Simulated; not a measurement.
# W2Al2B2, PBE: a self-consistent calculation at fixed positions

Program: an electronic-structure code (development build), plane waves with its own PAW datasets. The cell is strained, with displaced atoms. It was generated, and needn't be a real material.

## Input

Lengths are in Å, energies in eV and positions fractional. Keys for the starting density, mixing and convergence are left out.

```yaml
crystal:
  lattice:
    - [3.13743, -0.041845, -0.033739]
    - [1.659589, -6.681711, 0.098018]
    - [0.032689, 0.051256, -3.083629]
  atoms:
    - { symbol: W, position: [0.930344, 0.195565, 0.773637] }
    - { symbol: W, position: [0.097249, 0.80302, 0.276031] }
    - { symbol: Al, position: [0.282671, 0.399431, 0.32068] }
    - { symbol: Al, position: [0.687749, 0.593279, 0.852896] }
    - { symbol: B, position: [0.520818, 0.022505, 0.261209] }
    - { symbol: B, position: [0.512514, 0.929357, 0.723857] }
kpoints:
  mp_grid: { grid: [6, 3, 6], shift: [0.0, 0.5, 0.5] }
magnetization:
  spin_polarized: false
scf:
  occupations: { method: cold, width: 0.2795 }
  lower_state_search: "off"
hamiltonian:
  pseudopotentials: { kind: paw }
  xc: pbe
basis:
  ecutwfc: 420
```

## Result

- Free energy: -22155.9718 eV per cell, -3692.6620 eV per atom (its zero depends on the PAW datasets)
- Energy extrapolated to zero smearing: -22155.9715 eV per cell
- Valence electrons: 40
- k-points at the start of the run: 54
- Spin: not polarised

Electrons near each atom are the smooth valence density's integral over a sphere (radii in Å: W 1.40, Al 1.40, B 1.15). The spheres may overlap, only waves up to 11 Å⁻¹ are summed, and the values aren't ionic charges.

| Atom | Electrons |
|---|---|
| W 1 | 12.84 |
| W 2 | 13.17 |
| Al 3 | 2.98 |
| Al 4 | 3.05 |
| B 5 | 3.67 |
| B 6 | 3.66 |

Long-wave Fourier components of the smooth valence density, as its integral over the cell times exp(-iG·r), in electrons:

| h k l | d, Å | Re | Im |
|---|---|---|---|
| 0 1 0 | 6.656 | 9.20 | 0.68 |
| 0 2 0 | 3.328 | -9.73 | 0.77 |
| 0 0 1 | 3.082 | -0.37 | -0.09 |
| 1 1 0 | 3.071 | 8.33 | -1.12 |
| 1 0 0 | 3.034 | 9.76 | -0.90 |
| 0 1 -1 | 2.834 | -12.2 | -1.79 |
| 0 1 1 | 2.761 | 11.0 | -1.85 |
| 1 2 0 | 2.595 | -5.91 | 0.10 |
| 1 -1 0 | 2.528 | -3.89 | 0.76 |
| 0 2 -1 | 2.301 | -5.47 | -0.93 |
| 0 2 1 | 2.224 | 4.94 | -1.29 |
| 0 3 0 | 2.219 | -6.99 | 0.38 |
| 1 0 1 | 2.194 | -4.28 | 1.07 |
| 1 1 1 | 2.191 | 6.52 | -1.37 |

This state isn't known to be the ground state.
